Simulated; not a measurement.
# Cs2PdCl4, PBE: a self-consistent calculation at fixed positions

Program: an electronic-structure code (development build), plane waves with its own PAW datasets. The cell matches entry 1532216 of the Crystallography Open Database, at 1.002 times its volume per atom.

## Input

Lengths are in Å, energies in eV and positions fractional. Keys for the starting density, mixing and convergence are left out.

```yaml
crystal:
  lattice:
    - [7.420252, 0.0, 0.0]
    - [0.0, 7.420252, 0.0]
    - [0.0, 0.0, 4.682009]
  atoms:
    - { symbol: Cs, position: [0.0, 0.5, 0.5] }
    - { symbol: Cs, position: [0.5, 0.0, 0.5] }
    - { symbol: Pd, position: [0.0, 0.0, 0.0] }
    - { symbol: Cl, position: [0.221, 0.221, 0.0] }
    - { symbol: Cl, position: [0.779, 0.221, 0.0] }
    - { symbol: Cl, position: [0.779, 0.779, 0.0] }
    - { symbol: Cl, position: [0.221, 0.779, 0.0] }
kpoints:
  mp_grid: { grid: [3, 3, 4], shift: [0.5, 0.5, 0.0] }
magnetization:
  spin_polarized: false
scf:
  occupations: { method: fermi_dirac }
  lower_state_search: "off"
hamiltonian:
  pseudopotentials: { kind: paw }
  xc: pbe
basis:
  ecutwfc: 420
```

## Result

- Free energy: -22642.3445 eV per cell, -3234.6206 eV per atom (its zero depends on the PAW datasets)
- Energy extrapolated to zero smearing: -22642.3443 eV per cell
- Valence electrons: 64
- k-points at the start of the run: 9
- Spin: not polarised

Electrons near each atom are the smooth valence density's integral over a sphere (radii in Å: Cs 1.40, Pd 1.40, Cl 1.28). The spheres may overlap, only waves up to 11 Å⁻¹ are summed, and the values aren't ionic charges.

| Atom | Electrons |
|---|---|
| Cs 1 | 6.69 |
| Cs 2 | 6.69 |
| Pd 3 | 17.38 |
| Cl 4 | 6.24 |
| Cl 5 | 6.24 |
| Cl 6 | 6.24 |
| Cl 7 | 6.24 |

Long-wave Fourier components of the smooth valence density, as its integral over the cell times exp(-iG·r), in electrons:

| h k l | d, Å | Re | Im |
|---|---|---|---|
| 0 1 0 | 7.420 | 21.2 | 0.00 |
| 1 0 0 | 7.420 | 21.2 | 0.00 |
| 1 1 0 | 5.247 | 3.98 | 0.00 |
| 1 -1 0 | 5.247 | 3.98 | 0.00 |
| 0 0 1 | 4.682 | 25.2 | 0.00 |
| 0 1 1 | 3.960 | 17.1 | 0.00 |
| 0 1 -1 | 3.960 | 17.1 | 0.00 |
| 1 0 1 | 3.960 | 17.1 | 0.00 |
| 1 0 -1 | 3.960 | 17.1 | 0.00 |
| 0 2 0 | 3.710 | 4.96 | 0.00 |
| 2 0 0 | 3.710 | 4.96 | 0.00 |
| 1 1 1 | 3.493 | 21.2 | 0.00 |
| 1 1 -1 | 3.493 | 21.2 | 0.00 |
| 1 -1 1 | 3.493 | 21.2 | 0.00 |

This state isn't known to be the ground state.
